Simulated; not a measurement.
# Cl16Nb4, a composed functional: a self-consistent calculation at fixed positions

Program: an electronic-structure code (development build), plane waves with its own PAW datasets. The cell is strained, with displaced atoms. It was generated, and needn't be a real material.

## Input

Lengths are in Å, energies in eV and positions fractional. Keys for the starting density, mixing and convergence are left out.

```yaml
crystal:
  lattice:
    - [-0.230144, 6.952592, 8.973315]
    - [3.96301, -3.438227, 4.488132]
    - [4.261464, 3.478975, -4.4556]
  atoms:
    - { symbol: Cl, position: [0.360327, 0.836742, 0.225892] }
    - { symbol: Cl, position: [0.833122, 0.323209, 0.640341] }
    - { symbol: Cl, position: [0.174554, 0.627875, 0.340463] }
    - { symbol: Cl, position: [0.666391, 0.142437, 0.825596] }
    - { symbol: Cl, position: [0.125923, 0.656342, 0.875835] }
    - { symbol: Cl, position: [0.618957, 0.098705, 0.317421] }
    - { symbol: Cl, position: [0.113155, 0.161211, 0.419716] }
    - { symbol: Cl, position: [0.598131, 0.69412, 0.90514] }
    - { symbol: Cl, position: [0.337053, 0.850112, 0.665919] }
    - { symbol: Cl, position: [0.902343, 0.401583, 0.185113] }
    - { symbol: Cl, position: [0.416075, 0.358724, 0.043494] }
    - { symbol: Cl, position: [0.887352, 0.879462, 0.578948] }
    - { symbol: Cl, position: [0.101699, 0.145527, 0.931497] }
    - { symbol: Cl, position: [0.593073, 0.656571, 0.419842] }
    - { symbol: Cl, position: [0.369055, 0.363659, 0.536258] }
    - { symbol: Cl, position: [0.899268, 0.848069, 0.015203] }
    - { symbol: Nb, position: [0.134645, 0.971081, 0.148514] }
    - { symbol: Nb, position: [0.614114, 0.40128, 0.615411] }
    - { symbol: Nb, position: [0.397983, 0.616121, 0.398451] }
    - { symbol: Nb, position: [0.897082, 0.120249, 0.892859] }
kpoints:
  mp_grid: { grid: [2, 3, 3], shift: [0.5, 0.5, 0.5] }
magnetization:
  spin_polarized: false
scf:
  occupations: { method: fermi_dirac, width: 0.0933 }
  lower_state_search: "off"
hamiltonian:
  pseudopotentials: { kind: paw }
  xc: { exchange: { rpbe: 0.54, pbe: 0.46 }, correlation: pbesol }
basis:
  ecutwfc: 420
```

## Result

- Free energy: -35624.9395 eV per cell, -1781.2470 eV per atom (its zero depends on the PAW datasets)
- Energy extrapolated to zero smearing: -35624.9212 eV per cell
- Valence electrons: 164
- k-points at the start of the run: 9
- Spin: not polarised

Electrons near each atom are the smooth valence density's integral over a sphere (radii in Å: Cl 1.28, Nb 1.40). The spheres may overlap, only waves up to 11 Å⁻¹ are summed, and the values aren't ionic charges.

| Atom | Electrons |
|---|---|
| Cl 1 | 6.44 |
| Cl 2 | 6.30 |
| Cl 3 | 6.25 |
| Cl 4 | 6.22 |
| Cl 5 | 6.22 |
| Cl 6 | 6.17 |
| Cl 7 | 6.50 |
| Cl 8 | 6.18 |
| Cl 9 | 6.31 |
| Cl 10 | 6.23 |
| Cl 11 | 6.17 |
| Cl 12 | 6.24 |
| Cl 13 | 6.50 |
| Cl 14 | 6.34 |
| Cl 15 | 6.25 |
| Cl 16 | 6.25 |
| Nb 17 | 11.81 |
| Nb 18 | 11.14 |
| Nb 19 | 11.78 |
| Nb 20 | 11.49 |

Long-wave Fourier components of the smooth valence density, as the integral over the cell of the density times exp(-iG·r), in electrons:

| h k l | d, Å | Re | Im |
|---|---|---|---|
| 1 0 0 | 10.990 | -1.14 | -3.38 |
| 0 0 1 | 6.649 | -3.47 | -1.76 |
| 0 1 0 | 6.501 | 3.24 | -1.53 |
| 1 0 -1 | 6.136 | 51.3 | 0.23 |
| 1 1 0 | 5.982 | 48.0 | -7.73 |
| 2 0 0 | 5.495 | 7.11 | -0.54 |
| 1 1 -1 | 5.478 | 2.14 | -4.88 |
| 0 1 -1 | 5.473 | 9.93 | -3.39 |
| 1 0 1 | 5.327 | 2.77 | 3.84 |
| 1 -1 0 | 5.275 | 8.95 | 8.50 |
| 2 0 -1 | 4.610 | 8.13 | 0.60 |
| 2 1 0 | 4.527 | -7.25 | -5.83 |
| 2 1 -1 | 4.480 | 42.8 | -10.9 |
| 1 -1 1 | 4.472 | 3.61 | -0.57 |

This state isn't known to be the ground state.
